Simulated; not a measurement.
# Er2RuRh, PBE: a self-consistent calculation at fixed positions

Program: an electronic-structure code (development build), plane waves with its own PAW datasets. The cell is a known structure type with other elements put in, then strained and with its atoms displaced. It was generated, and needn't be a real material.

## Input

Lengths are in Å, energies in eV and positions fractional. Keys for the starting density, mixing and convergence are left out.

```yaml
crystal:
  lattice:
    - [3.324012, 0.007783, 0.005761]
    - [0.007783, 3.321951, 0.003898]
    - [0.012547, 0.008489, 7.263962]
  atoms:
    - { symbol: Er, position: [0.525558, 0.515086, 0.221215] }
    - { symbol: Er, position: [0.491131, 0.490738, 0.756692] }
    - { symbol: Ru, position: [0.027655, 0.984814, 0.010043] }
    - { symbol: Rh, position: [0.993483, 0.045885, 0.495312] }
kpoints:
  mp_grid: { grid: [5, 5, 3], shift: [0.0, 0.0, 0.5] }
magnetization:
  spin_polarized: false
scf:
  occupations: { method: fermi_dirac }
  lower_state_search: "off"
hamiltonian:
  pseudopotentials: { kind: paw }
  xc: pbe
basis:
  ecutwfc: 420
```

## Result

- Free energy: -36454.6966 eV per cell, -9113.6741 eV per atom (its zero depends on the PAW datasets)
- Energy extrapolated to zero smearing: -36454.1604 eV per cell
- Valence electrons: 77
- k-points at the start of the run: 38
- Spin: not polarised

Electrons near each atom are the smooth valence density's integral over a sphere (radii in Å: Er 1.40, Ru 1.40, Rh 1.40). The spheres may overlap, only waves up to 11 Å⁻¹ are summed, and the values aren't ionic charges.

| Atom | Electrons |
|---|---|
| Er 1 | 20.22 |
| Er 2 | 20.12 |
| Ru 3 | 15.14 |
| Rh 4 | 16.08 |

Long-wave Fourier components of the smooth valence density, as its integral over the cell times exp(-iG·r), in electrons:

| h k l | d, Å | Re | Im |
|---|---|---|---|
| 0 0 1 | 7.264 | 3.43 | -1.08 |
| 0 0 2 | 3.632 | -7.82 | -5.10 |
| 1 0 0 | 3.324 | -8.69 | 0.26 |
| 0 1 0 | 3.322 | -9.18 | -1.74 |
| 1 0 1 | 3.026 | -1.40 | -3.06 |
| 0 1 1 | 3.024 | -1.72 | 3.05 |
| 1 0 -1 | 3.019 | -7.43 | -0.44 |
| 0 1 -1 | 3.018 | -6.08 | 5.40 |
| 1 0 2 | 2.456 | 40.9 | 0.70 |
| 0 1 2 | 2.454 | 40.9 | 0.73 |
| 0 1 -2 | 2.448 | 39.3 | -4.98 |
| 1 0 -2 | 2.448 | 39.6 | -4.99 |
| 0 0 3 | 2.421 | -9.07 | -3.88 |
| 1 1 0 | 2.355 | 39.2 | -4.30 |

This state isn't known to be the ground state.
